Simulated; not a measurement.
# BiAgTe2Gd2Mn2Si2, a composed functional: a self-consistent calculation at fixed positions

Program: an electronic-structure code (development build), plane waves with its own PAW datasets. The cell is a stack of two films. It was generated, and needn't be a real material.

## Input

Lengths are in Å, energies in eV and positions fractional. Keys for the starting density, mixing and convergence are left out.

```yaml
crystal:
  lattice:
    - [4.145977, 0.019848, 0.042107]
    - [-0.037533, -7.883354, -0.102103]
    - [0.076695, 0.098345, 7.667101]
  atoms:
    - { symbol: Bi, position: [0.715473, 0.087342, 0.21967] }
    - { symbol: Ag, position: [0.655626, 0.597452, 0.212781] }
    - { symbol: Te, position: [0.115911, 0.319915, 0.224855] }
    - { symbol: Te, position: [0.156603, 0.812297, 0.205733] }
    - { symbol: Gd, position: [0.87164, 0.358006, 0.620777] }
    - { symbol: Gd, position: [0.372652, 0.027403, 0.864675] }
    - { symbol: Mn, position: [0.46086, 0.697397, 0.611368] }
    - { symbol: Mn, position: [0.913118, 0.695494, 0.791853] }
    - { symbol: Si, position: [0.903959, 0.918704, 0.589314] }
    - { symbol: Si, position: [0.400988, 0.480323, 0.835772] }
kpoints:
  mp_grid: { grid: [4, 3, 3], shift: [0.5, 0.0, 0.0] }
magnetization:
  spin_polarized: false
scf:
  occupations: { method: fermi_dirac }
hamiltonian:
  pseudopotentials: { kind: paw }
  xc: { exchange: slater, correlation: none }
basis:
  ecutwfc: 420
```

## Result

- Free energy: -59182.6063 eV per cell, -5918.2606 eV per atom (its zero depends on the PAW datasets)
- Energy extrapolated to zero smearing: -59181.6342 eV per cell
- Valence electrons: 140
- k-points at the start of the run: 18
- Spin: not polarised

Electrons near each atom are the smooth valence density's integral over a sphere (radii in Å: Bi 1.40, Ag 1.40, Te 1.40, Gd 1.40, Mn 1.40, Si 1.40). The spheres may overlap, only waves up to 11 Å⁻¹ are summed, and the values aren't ionic charges.

| Atom | Electrons |
|---|---|
| Bi 1 | 13.08 |
| Ag 2 | 18.04 |
| Te 3 | 14.28 |
| Te 4 | 14.16 |
| Gd 5 | 15.84 |
| Gd 6 | 15.79 |
| Mn 7 | 14.39 |
| Mn 8 | 14.46 |
| Si 9 | 3.13 |
| Si 10 | 3.18 |

Long-wave Fourier components of the smooth valence density, as its integral over the cell times exp(-iG·r), in electrons:

| h k l | d, Å | Re | Im |
|---|---|---|---|
| 0 1 0 | 7.881 | -7.66 | 15.9 |
| 0 0 1 | 7.664 | 3.61 | -7.96 |
| 0 1 -1 | 5.566 | 22.2 | 1.33 |
| 0 1 1 | 5.425 | 6.63 | 1.77 |
| 1 0 0 | 4.145 | 3.16 | 8.46 |
| 0 2 0 | 3.941 | -12.2 | -10.5 |
| 0 0 2 | 3.832 | -51.7 | -25.6 |
| 1 -1 0 | 3.683 | -8.80 | -4.74 |
| 1 0 1 | 3.677 | -0.23 | -11.7 |
| 1 1 0 | 3.655 | -5.66 | -26.4 |
| 1 0 -1 | 3.616 | -3.14 | -5.97 |
| 0 2 -1 | 3.542 | 12.8 | -9.17 |
| 0 1 -2 | 3.482 | 2.95 | -28.8 |
| 0 2 1 | 3.469 | 12.3 | -10.1 |

This state isn't known to be the ground state.
